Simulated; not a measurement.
# Yb2In6, PBE: a self-consistent calculation at fixed positions

Program: an electronic-structure code (development build), plane waves with its own PAW datasets. The cell matches entry 2310955 of the Crystallography Open Database, at 0.967 times its volume per atom.

## Input

Lengths are in Å, energies in eV and positions fractional. Keys for the starting density, mixing and convergence are left out.

```yaml
crystal:
  lattice:
    - [4.56539224, 4.56539224, 0.0]
    - [4.56539224, -4.56539224, 0.0]
    - [0.0, 0.0, 4.56539224]
  atoms:
    - { symbol: Yb, position: [0.0, 0.0, 0.0] }
    - { symbol: Yb, position: [0.5, 0.5, 0.0] }
    - { symbol: In, position: [0.25, 0.75, 0.5] }
    - { symbol: In, position: [0.75, 0.25, 0.5] }
    - { symbol: In, position: [0.25, 0.25, 0.5] }
    - { symbol: In, position: [0.75, 0.75, 0.5] }
    - { symbol: In, position: [0.0, 0.5, 0.0] }
    - { symbol: In, position: [0.5, 0.0, 0.0] }
kpoints:
  mp_grid: { grid: [3, 3, 4], shift: [0.5, 0.5, 0.0] }
magnetization:
  spin_polarized: true
scf:
  occupations: { method: fermi_dirac }
hamiltonian:
  pseudopotentials: { kind: paw }
  xc: pbe
basis:
  ecutwfc: 420
```

## Result

- Free energy: -61179.9466 eV per cell, -7647.4933 eV per atom (its zero depends on the PAW datasets)
- Energy extrapolated to zero smearing: -61179.8230 eV per cell
- Valence electrons: 126
- k-points at the start of the run: 9
- Spin: collinear, with every site's spin moment under 0.01 μB

Electrons near each atom are the smooth valence density's integral over a sphere (radii in Å: Yb 1.40, In 1.40). The spheres may overlap, only waves up to 11 Å⁻¹ are summed, and the values aren't ionic charges.

| Atom | Electrons |
|---|---|
| Yb 1 | 22.09 |
| Yb 2 | 22.09 |
| In 3 | 11.49 |
| In 4 | 11.49 |
| In 5 | 11.49 |
| In 6 | 11.49 |
| In 7 | 11.50 |
| In 8 | 11.50 |

Long-wave Fourier components of the smooth valence density, as its integral over the cell times exp(-iG·r), in electrons:

| h k l | d, Å | Re | Im |
|---|---|---|---|
| 0 0 1 | 4.565 | 19.8 | 0.00 |
| 1 1 0 | 4.565 | 19.8 | 0.00 |
| 1 -1 0 | 4.565 | 19.8 | 0.00 |
| 0 2 0 | 3.228 | 18.0 | 0.00 |
| 1 1 1 | 3.228 | 18.0 | 0.00 |
| 1 1 -1 | 3.228 | 18.0 | 0.00 |
| 1 -1 1 | 3.228 | 18.0 | 0.00 |
| 1 -1 -1 | 3.228 | 18.0 | 0.00 |
| 2 0 0 | 3.228 | 18.0 | 0.00 |
| 0 2 1 | 2.636 | 70.0 | 0.00 |
| 0 2 -1 | 2.636 | 70.0 | 0.00 |
| 2 0 1 | 2.636 | 70.0 | 0.00 |
| 2 0 -1 | 2.636 | 70.0 | 0.00 |
| 0 0 2 | 2.283 | 60.9 | 0.00 |

This state isn't known to be the ground state.
